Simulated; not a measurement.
# Si2Ir4, r2SCAN: a self-consistent calculation at fixed positions

Program: an electronic-structure code (development build), plane waves with its own PAW datasets. The cell is a known structure type with other elements put in, at an estimated volume. It was generated, and needn't be a real material.

## Input

Lengths are in Å, energies in eV and positions fractional. Keys for the starting density, mixing and convergence are left out.

```yaml
crystal:
  lattice:
    - [0.0, 3.56953476, 0.0]
    - [3.56953476, 0.0, 0.0]
    - [1.78476689, 1.78476689, -6.97790403]
  atoms:
    - { symbol: Si, position: [0.1377, 0.1377, 0.7246] }
    - { symbol: Si, position: [0.8623, 0.8623, 0.2754] }
    - { symbol: Ir, position: [0.5, 0.0, 0.0] }
    - { symbol: Ir, position: [0.0, 0.5, 0.0] }
    - { symbol: Ir, position: [0.3203, 0.3203, 0.3594] }
    - { symbol: Ir, position: [0.6797, 0.6797, 0.6406] }
kpoints:
  mp_grid: { grid: [5, 5, 3], shift: [0.5, 0.5, 0.0] }
magnetization:
  spin_polarized: false
scf:
  occupations: { method: fermi_dirac, width: 0.0784 }
  lower_state_search: "off"
hamiltonian:
  pseudopotentials: { kind: paw }
  xc: r2scan
basis:
  ecutwfc: 500
```

## Result

- Free energy: -49072.5048 eV per cell, -8178.7508 eV per atom (its zero depends on the PAW datasets)
- Energy extrapolated to zero smearing: -49072.4483 eV per cell
- Valence electrons: 76
- k-points at the start of the run: 24
- Spin: not polarised

Electrons near each atom are the smooth valence density's integral over a sphere (radii in Å: Si 1.40, Ir 1.40). The spheres may overlap, only waves up to 11 Å⁻¹ are summed, and the values aren't ionic charges.

| Atom | Electrons |
|---|---|
| Si 1 | 3.72 |
| Si 2 | 3.72 |
| Ir 3 | 16.37 |
| Ir 4 | 16.37 |
| Ir 5 | 15.93 |
| Ir 6 | 15.93 |

Long-wave Fourier components of the smooth valence density, as the integral over the cell of the density times exp(-iG·r), in electrons:

| h k l | d, Å | Re | Im |
|---|---|---|---|
| 0 0 1 | 6.978 | 10.1 | 0.00 |
| 0 0 2 | 3.489 | 15.5 | 0.00 |
| 0 1 0 | 3.458 | -7.75 | 0.00 |
| 0 1 1 | 3.458 | -7.75 | 0.00 |
| 1 0 0 | 3.458 | -7.75 | 0.00 |
| 1 0 1 | 3.458 | -7.75 | 0.00 |
| 0 1 2 | 2.832 | 16.8 | 0.00 |
| 0 1 -1 | 2.832 | 16.8 | 0.00 |
| 1 0 2 | 2.832 | 16.8 | 0.00 |
| 1 0 -1 | 2.832 | 16.8 | 0.00 |
| 1 1 1 | 2.524 | 0.94 | 0.00 |
| 1 -1 0 | 2.524 | 0.93 | 0.00 |
| 1 1 0 | 2.373 | -24.7 | 0.00 |
| 1 1 2 | 2.373 | -24.7 | 0.00 |

This state isn't known to be the ground state.
